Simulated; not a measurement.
# Co8Si16B, a composed functional: a self-consistent calculation at fixed positions

Program: an electronic-structure code (development build), plane waves with its own PAW datasets. The cell is a crystal's, with a point defect. It was generated, and needn't be a real material.

## Input

Lengths are in Å, energies in eV and positions fractional. Keys for the starting density, mixing and convergence are left out.

```yaml
crystal:
  lattice:
    - [-0.147987, 5.503126, 5.359588]
    - [8.326069, -0.142808, 2.600622]
    - [5.622895, -0.089783, -5.417792]
  atoms:
    - { symbol: Co, position: [0.983468, 0.019349, 0.980647] }
    - { symbol: Co, position: [0.502822, 0.981662, 0.998312] }
    - { symbol: Co, position: [0.015502, 0.988014, 0.5096] }
    - { symbol: Co, position: [0.007006, 0.495196, 0.25385] }
    - { symbol: Co, position: [0.47844, 0.010232, 0.4941] }
    - { symbol: Co, position: [0.484885, 0.513576, 0.238496] }
    - { symbol: Co, position: [0.984761, 0.498476, 0.73911] }
    - { symbol: Co, position: [0.495927, 0.498616, 0.735917] }
    - { symbol: Si, position: [0.272136, 0.119966, 0.064796] }
    - { symbol: Si, position: [0.740491, 0.126741, 0.040434] }
    - { symbol: Si, position: [0.249459, 0.117249, 0.558553] }
    - { symbol: Si, position: [0.253982, 0.607999, 0.319395] }
    - { symbol: Si, position: [0.737107, 0.127581, 0.556289] }
    - { symbol: Si, position: [0.741715, 0.640185, 0.278598] }
    - { symbol: Si, position: [0.250668, 0.629951, 0.798862] }
    - { symbol: Si, position: [0.755713, 0.625917, 0.805964] }
    - { symbol: Si, position: [0.737403, 0.371928, 0.184688] }
    - { symbol: Si, position: [0.254262, 0.37761, 0.174557] }
    - { symbol: Si, position: [0.760087, 0.366554, 0.701464] }
    - { symbol: Si, position: [0.755613, 0.858523, 0.438027] }
    - { symbol: Si, position: [0.254952, 0.372894, 0.698698] }
    - { symbol: Si, position: [0.247962, 0.88186, 0.430816] }
    - { symbol: Si, position: [0.760903, 0.865305, 0.96062] }
    - { symbol: Si, position: [0.260383, 0.884368, 0.936881] }
    - { symbol: B, position: [0.9857, 0.231835, 0.620083] }
kpoints:
  mp_grid: { grid: [3, 3, 4], shift: [0.0, 0.0, 0.5] }
magnetization:
  spin_polarized: false
scf:
  occupations: { method: fermi_dirac }
  lower_state_search: "off"
hamiltonian:
  pseudopotentials: { kind: paw }
  xc: { exchange: r2scan, correlation: pbesol }
basis:
  ecutwfc: 500
```

## Result

- Free energy: -51504.7523 eV per cell, -2060.1901 eV per atom (its zero depends on the PAW datasets)
- Energy extrapolated to zero smearing: -51504.6100 eV per cell
- Valence electrons: 203
- k-points at the start of the run: 18
- Spin: not polarised

Electrons near each atom are the smooth valence density's integral over a sphere (radii in Å: Co 1.39, Si 1.40, B 1.15). The spheres may overlap, only waves up to 11 Å⁻¹ are summed, and the values aren't ionic charges.

| Atom | Electrons |
|---|---|
| Co 1 | 17.51 |
| Co 2 | 17.83 |
| Co 3 | 17.44 |
| Co 4 | 17.47 |
| Co 5 | 17.52 |
| Co 6 | 17.47 |
| Co 7 | 17.55 |
| Co 8 | 17.53 |
| Si 9 | 3.62 |
| Si 10 | 3.60 |
| Si 11 | 3.76 |
| Si 12 | 3.62 |
| Si 13 | 3.62 |
| Si 14 | 3.80 |
| Si 15 | 3.59 |
| Si 16 | 3.51 |
| Si 17 | 3.53 |
| Si 18 | 3.61 |
| Si 19 | 3.81 |
| Si 20 | 3.53 |
| Si 21 | 3.61 |
| Si 22 | 3.61 |
| Si 23 | 3.68 |
| Si 24 | 3.89 |
| B 25 | 2.65 |

Long-wave Fourier components of the smooth valence density, as its integral over the cell times exp(-iG·r), in electrons:

| h k l | d, Å | Re | Im |
|---|---|---|---|
| 0 1 1 | 6.659 | 4.74 | 3.82 |
| 1 0 -1 | 6.555 | -0.36 | 0.73 |
| 0 1 0 | 6.355 | 0.22 | -1.64 |
| 1 1 0 | 6.210 | -0.12 | -5.95 |
| 1 0 0 | 5.505 | 1.32 | -2.62 |
| 1 -1 -1 | 5.169 | -2.15 | 7.11 |
| 0 0 1 | 4.986 | -2.44 | 3.80 |
| 0 2 1 | 4.288 | -2.04 | 0.92 |
| 1 1 -1 | 4.129 | -2.67 | -2.76 |
| 1 -1 -2 | 3.901 | -1.37 | 0.97 |
| 1 2 0 | 3.824 | -1.59 | -4.31 |
| 2 0 -1 | 3.718 | -0.08 | -1.46 |
| 1 1 1 | 3.684 | 2.97 | 4.65 |
| 1 2 1 | 3.684 | 0.94 | -2.94 |

This state isn't known to be the ground state.
